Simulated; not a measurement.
# Fe4O12Ge4, PBE +U: a self-consistent calculation at fixed positions

Program: an electronic-structure code (development build), plane waves with its own PAW datasets. The cell is a known structure type with other elements put in, at an estimated volume. It was generated, and needn't be a real material.

## Input

Lengths are in Å, energies in eV and positions fractional. Keys for the starting density, mixing and convergence are left out.

```yaml
crystal:
  lattice:
    - [4.87329102, 0.0, 0.0]
    - [2.43664501, -4.22406692, 0.0]
    - [3.25874429, 0.0, -10.55336181]
  atoms:
    - { symbol: Fe, position: [0.333, 0.334, 0.0], spin: 4.0 }
    - { symbol: Fe, position: [0.333, 0.334, 0.5], spin: -4.0 }
    - { symbol: Fe, position: [0.667, 0.666, 0.0], spin: 4.0 }
    - { symbol: Fe, position: [0.667, 0.666, 0.5], spin: -4.0 }
    - { symbol: O, position: [0.751, 0.0, 0.3765] }
    - { symbol: O, position: [0.751, 0.0, 0.8765] }
    - { symbol: O, position: [0.249, 0.0, 0.1235] }
    - { symbol: O, position: [0.249, 0.0, 0.6235] }
    - { symbol: Ge, position: [0.057, 0.0, 0.4145] }
    - { symbol: Ge, position: [0.057, 0.0, 0.9145] }
    - { symbol: Ge, position: [0.943, 0.0, 0.0855] }
    - { symbol: Ge, position: [0.943, 0.0, 0.5855] }
    - { symbol: O, position: [0.414, 0.668, 0.376] }
    - { symbol: O, position: [0.414, 0.668, 0.876] }
    - { symbol: O, position: [0.918, 0.668, 0.124] }
    - { symbol: O, position: [0.918, 0.668, 0.624] }
    - { symbol: O, position: [0.586, 0.332, 0.124] }
    - { symbol: O, position: [0.586, 0.332, 0.624] }
    - { symbol: O, position: [0.082, 0.332, 0.376] }
    - { symbol: O, position: [0.082, 0.332, 0.876] }
kpoints:
  mp_grid: { grid: [5, 4, 2], shift: [0.0, 0.0, 0.0] }
magnetization:
  spin_polarized: true
scf:
  occupations: { method: cold, width: 0.0169 }
hamiltonian:
  pseudopotentials: { kind: paw }
  xc: pbe
  hubbard:
    projectors: all-electron-ortho-atomic
    sites: [{ species: Fe, l: d, u: 3.99, j: 0.59 }]
basis:
  ecutwfc: 420
```

## Result

- Free energy: -41881.5940 eV per cell, -2094.0797 eV per atom (its zero depends on the PAW datasets)
- Energy extrapolated to zero smearing: -41881.5940 eV per cell
- Valence electrons: 192
- k-points at the start of the run: 22 (the crystal's symmetry wasn't imposed)
- Spin: collinear
- Total spin moment of the cell: about 0.0 μB

Electrons near each atom are the smooth valence density's integral over a sphere (radii in Å: Fe 1.40, O 0.95, Ge 1.40). The spheres may overlap, only waves up to 11 Å⁻¹ are summed, and the values aren't ionic charges. The spin moments are the program's own, from other spheres that don't overlap.

| Atom | Electrons | Spin moment, μB |
|---|---|---|
| Fe 1 | 15.74 | 3.42 |
| Fe 2 | 15.74 | -3.42 |
| Fe 3 | 15.56 | 3.85 |
| Fe 4 | 15.56 | -3.85 |
| O 5 | 5.81 | -0.06 |
| O 6 | 5.81 | 0.06 |
| O 7 | 5.81 | 0.06 |
| O 8 | 5.81 | -0.06 |
| Ge 9 | 16.45 | 0.03 |
| Ge 10 | 16.45 | -0.03 |
| Ge 11 | 16.45 | -0.03 |
| Ge 12 | 16.45 | 0.03 |
| O 13 | 5.80 | -0.05 |
| O 14 | 5.80 | 0.05 |
| O 15 | 5.80 | 0.05 |
| O 16 | 5.80 | -0.05 |
| O 17 | 5.80 | 0.05 |
| O 18 | 5.80 | -0.05 |
| O 19 | 5.80 | -0.05 |
| O 20 | 5.80 | 0.05 |

Long-wave Fourier components of the smooth valence density, as its integral over the cell times exp(-iG·r), in electrons:

| h k l | d, Å | Re | Im |
|---|---|---|---|
| 0 0 2 | 5.277 | 79.3 | 0.00 |
| 0 1 0 | 4.224 | 18.5 | -0.18 |
| 1 0 0 | 4.078 | 15.9 | -0.24 |
| 1 1 0 | 4.078 | 15.9 | 0.24 |
| 1 0 2 | 3.726 | 7.66 | -0.22 |
| 1 1 2 | 3.726 | 7.66 | 0.22 |
| 0 1 2 | 3.298 | -3.94 | -0.25 |
| 0 1 -2 | 3.298 | -3.94 | -0.25 |
| 1 0 -2 | 2.886 | -16.2 | -0.38 |
| 1 1 -2 | 2.886 | -16.2 | 0.38 |
| 0 0 4 | 2.638 | -25.8 | 0.00 |
| 1 0 4 | 2.534 | -27.6 | -0.20 |
| 1 1 4 | 2.534 | -27.6 | 0.20 |
| 1 -1 0 | 2.410 | 70.5 | 0.00 |

This state isn't known to be the ground state.
